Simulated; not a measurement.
# ReB6YSr2, revPBE: a self-consistent calculation at fixed positions

Program: an electronic-structure code (development build), plane waves with its own PAW datasets. The cell is disordered. It was generated, and needn't be a real material.

## Input

Lengths are in Å, energies in eV and positions fractional. Keys for the starting density, mixing and convergence are left out.

```yaml
crystal:
  lattice:
    - [4.777124, -0.21921, 0.259292]
    - [-0.812268, 5.640556, 1.225266]
    - [0.848717, -0.782572, 5.185534]
  atoms:
    - { symbol: Re, position: [0.315426, 0.503121, 0.24375] }
    - { symbol: B, position: [0.125671, 0.825842, 0.304457] }
    - { symbol: B, position: [0.342784, 0.49664, 0.820792] }
    - { symbol: B, position: [0.760759, 0.719966, 0.257092] }
    - { symbol: B, position: [0.185778, 0.114987, 0.436094] }
    - { symbol: B, position: [0.508504, 0.809633, 0.705849] }
    - { symbol: B, position: [0.190839, 0.193155, 0.774782] }
    - { symbol: "Y", position: [0.562245, 0.077993, 0.047502] }
    - { symbol: Sr, position: [0.980605, 0.75978, 0.784924] }
    - { symbol: Sr, position: [0.717491, 0.339071, 0.506306] }
kpoints:
  mp_grid: { grid: [4, 3, 4], shift: [0.5, 0.0, 0.5] }
magnetization:
  spin_polarized: false
scf:
  occupations: { method: cold, width: 0.0536 }
  lower_state_search: "off"
hamiltonian:
  pseudopotentials: { kind: paw }
  xc: revpbe
basis:
  ecutwfc: 420
```

## Result

- Free energy: -22760.1576 eV per cell, -2276.0158 eV per atom (its zero depends on the PAW datasets)
- Energy extrapolated to zero smearing: -22760.1583 eV per cell
- Valence electrons: 64
- k-points at the start of the run: 24
- Spin: not polarised

Electrons near each atom are the smooth valence density's integral over a sphere (radii in Å: Re 1.40, B 1.15, Y 1.40, Sr 1.40). The spheres may overlap, only waves up to 11 Å⁻¹ are summed, and the values aren't ionic charges.

| Atom | Electrons |
|---|---|
| Re 1 | 13.66 |
| B 2 | 2.95 |
| B 3 | 2.91 |
| B 4 | 2.71 |
| B 5 | 2.87 |
| B 6 | 2.59 |
| B 7 | 2.74 |
| Y 8 | 9.13 |
| Sr 9 | 8.54 |
| Sr 10 | 8.47 |

Long-wave Fourier components of the smooth valence density, as its integral over the cell times exp(-iG·r), in electrons:

| h k l | d, Å | Re | Im |
|---|---|---|---|
| 0 1 0 | 5.723 | -6.73 | 0.33 |
| 0 0 1 | 5.167 | 0.31 | -5.72 |
| 1 0 0 | 4.592 | -6.27 | -5.24 |
| 0 1 1 | 4.000 | 2.80 | 10.9 |
| 1 -1 0 | 3.958 | -0.52 | -1.20 |
| 1 0 1 | 3.906 | -11.3 | 5.41 |
| 0 1 -1 | 3.689 | 9.12 | -4.12 |
| 1 -1 1 | 3.382 | 6.67 | 2.98 |
| 1 1 0 | 3.296 | 3.03 | 13.7 |
| 1 0 -1 | 3.097 | 1.95 | -8.90 |
| 1 1 1 | 3.091 | -2.50 | 5.57 |
| 1 -1 -1 | 2.947 | -9.32 | 3.86 |
| 0 2 0 | 2.862 | 1.97 | -0.53 |
| 1 -2 0 | 2.660 | -6.32 | -11.0 |

This state isn't known to be the ground state.
